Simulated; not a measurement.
# Cd8, PBE0: a self-consistent calculation at fixed positions

Program: an electronic-structure code (development build), plane waves with its own PAW datasets. The cell is a known structure type with other elements put in, then strained and with its atoms displaced. It was generated, and needn't be a real material.

## Input

Lengths are in Å, energies in eV and positions fractional. Keys for the starting density, mixing and convergence are left out.

```yaml
crystal:
  lattice:
    - [6.301386, -0.017399, 0.12415]
    - [-3.165761, 5.635402, 0.037182]
    - [0.100477, 0.092758, 4.866839]
  atoms:
    - { symbol: Cd, position: [0.312322, 0.631273, 0.288597] }
    - { symbol: Cd, position: [0.712276, 0.308005, 0.694854] }
    - { symbol: Cd, position: [0.874434, 0.712863, 0.180307] }
    - { symbol: Cd, position: [0.172392, 0.82145, 0.687287] }
    - { symbol: Cd, position: [0.343681, 0.15534, 0.19872] }
    - { symbol: Cd, position: [0.188885, 0.343429, 0.72593] }
    - { symbol: Cd, position: [0.852562, 0.155536, 0.358419] }
    - { symbol: Cd, position: [0.715146, 0.831365, 0.657174] }
kpoints:
  mp_grid: { grid: [2, 2, 2], shift: [0, 0, 0] }
magnetization:
  spin_polarized: false
scf:
  occupations: { method: fermi_dirac, width: 0.0677 }
hamiltonian:
  pseudopotentials: { kind: paw }
  xc: pbe0
basis:
  ecutwfc: 420
```

## Result

The hybrid ran on the mesh above. Its free energy and density were then corrected to a 4×3×4 mesh, by adding the change that a PBE run showed between the two meshes.

- Free energy: -66056.1314 eV per cell, -8257.0164 eV per atom (its zero depends on the PAW datasets)
- Valence electrons: 160
- k-points at the start of the run: 8
- Spin: not polarised

Electrons near each atom are the smooth valence density's integral over a sphere (radii in Å: Cd 1.40). The spheres may overlap, only waves up to 11 Å⁻¹ are summed, and the values aren't ionic charges.

| Atom | Electrons |
|---|---|
| Cd 1 | 18.81 |
| Cd 2 | 18.92 |
| Cd 3 | 18.78 |
| Cd 4 | 18.81 |
| Cd 5 | 18.71 |
| Cd 6 | 18.83 |
| Cd 7 | 19.20 |
| Cd 8 | 18.99 |

Long-wave Fourier components of the smooth valence density, as its integral over the cell times exp(-iG·r), in electrons:

| h k l | d, Å | Re | Im |
|---|---|---|---|
| 0 1 0 | 5.624 | 3.94 | 1.00 |
| 1 -1 0 | 5.510 | 0.90 | 3.46 |
| 1 0 0 | 5.479 | 13.3 | -1.92 |
| 0 0 1 | 4.862 | -26.3 | 1.46 |
| 0 1 1 | 3.747 | -0.51 | -0.86 |
| 1 0 1 | 3.736 | -9.47 | -6.72 |
| 1 -1 1 | 3.677 | 8.06 | -26.9 |
| 1 -1 -1 | 3.615 | 11.9 | -17.1 |
| 0 1 -1 | 3.612 | -9.73 | 4.27 |
| 1 0 -1 | 3.544 | 3.24 | -12.3 |
| 1 -2 0 | 3.231 | -2.82 | -17.9 |
| 1 1 0 | 3.212 | 1.91 | 17.1 |
| 2 -1 0 | 3.149 | -0.54 | 2.36 |
| 0 2 0 | 2.812 | -51.3 | -0.98 |

This state isn't known to be the ground state.
